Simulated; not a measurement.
# Cr3Ge3Nb3, PBE: a self-consistent calculation at fixed positions

Program: an electronic-structure code (development build), plane waves with its own PAW datasets. The cell is a known structure type with other elements put in, then strained and with its atoms displaced. It was generated, and needn't be a real material.

## Input

Lengths are in Å, energies in eV and positions fractional. Keys for the starting density, mixing and convergence are left out.

```yaml
crystal:
  lattice:
    - [6.424684, -0.004317, 0.02371]
    - [-3.216081, 5.542712, -0.021504]
    - [0.012187, -0.005727, 3.276173]
  atoms:
    - { symbol: Cr, position: [0.236648, 0.997341, 0.933937] }
    - { symbol: Cr, position: [0.758249, 0.77551, 0.048696] }
    - { symbol: Cr, position: [0.006063, 0.255103, 0.987951] }
    - { symbol: Ge, position: [0.355819, 0.683223, 0.985907] }
    - { symbol: Ge, position: [0.666022, 0.342697, 0.942919] }
    - { symbol: Nb, position: [0.59732, 0.988618, 0.49341] }
    - { symbol: Nb, position: [0.385642, 0.400241, 0.518931] }
    - { symbol: Nb, position: [0.010908, 0.608725, 0.491742] }
    - { symbol: Ge, position: [0.001356, 0.988459, 0.486287] }
kpoints:
  mp_grid: { grid: [3, 3, 6], shift: [0.0, 0.0, 0.5] }
magnetization:
  spin_polarized: false
scf:
  occupations: { method: fermi_dirac }
  lower_state_search: "off"
hamiltonian:
  pseudopotentials: { kind: paw }
  xc: pbe
basis:
  ecutwfc: 420
```

## Result

- Free energy: -36673.7980 eV per cell, -4074.8664 eV per atom (its zero depends on the PAW datasets)
- Energy extrapolated to zero smearing: -36673.7057 eV per cell
- Valence electrons: 123
- k-points at the start of the run: 27
- Spin: not polarised

Electrons near each atom are the smooth valence density's integral over a sphere (radii in Å: Cr 1.40, Ge 1.40, Nb 1.40). The spheres may overlap, only waves up to 11 Å⁻¹ are summed, and the values aren't ionic charges.

| Atom | Electrons |
|---|---|
| Cr 1 | 14.33 |
| Cr 2 | 14.40 |
| Cr 3 | 14.06 |
| Ge 4 | 14.11 |
| Ge 5 | 13.77 |
| Nb 6 | 11.81 |
| Nb 7 | 11.78 |
| Nb 8 | 11.74 |
| Ge 9 | 14.72 |

Long-wave Fourier components of the smooth valence density, as its integral over the cell times exp(-iG·r), in electrons:

| h k l | d, Å | Re | Im |
|---|---|---|---|
| 1 -1 0 | 5.561 | 7.93 | 1.78 |
| 1 0 0 | 5.555 | 6.46 | -1.23 |
| 0 1 0 | 5.540 | 8.20 | 3.17 |
| 0 0 1 | 3.276 | 15.8 | 5.63 |
| 2 -1 0 | 3.212 | 10.8 | -0.04 |
| 1 -2 0 | 3.204 | 13.6 | -3.43 |
| 1 1 0 | 3.200 | 10.5 | -3.99 |
| 1 -1 1 | 2.833 | 0.86 | -2.01 |
| 1 0 1 | 2.828 | -0.81 | -1.53 |
| 0 1 -1 | 2.824 | -11.0 | -0.21 |
| 1 0 -1 | 2.816 | -10.6 | 4.12 |
| 0 1 1 | 2.816 | 1.23 | -0.98 |
| 1 -1 -1 | 2.813 | -9.89 | 5.84 |
| 2 -2 0 | 2.781 | -1.30 | -0.04 |

This state isn't known to be the ground state.
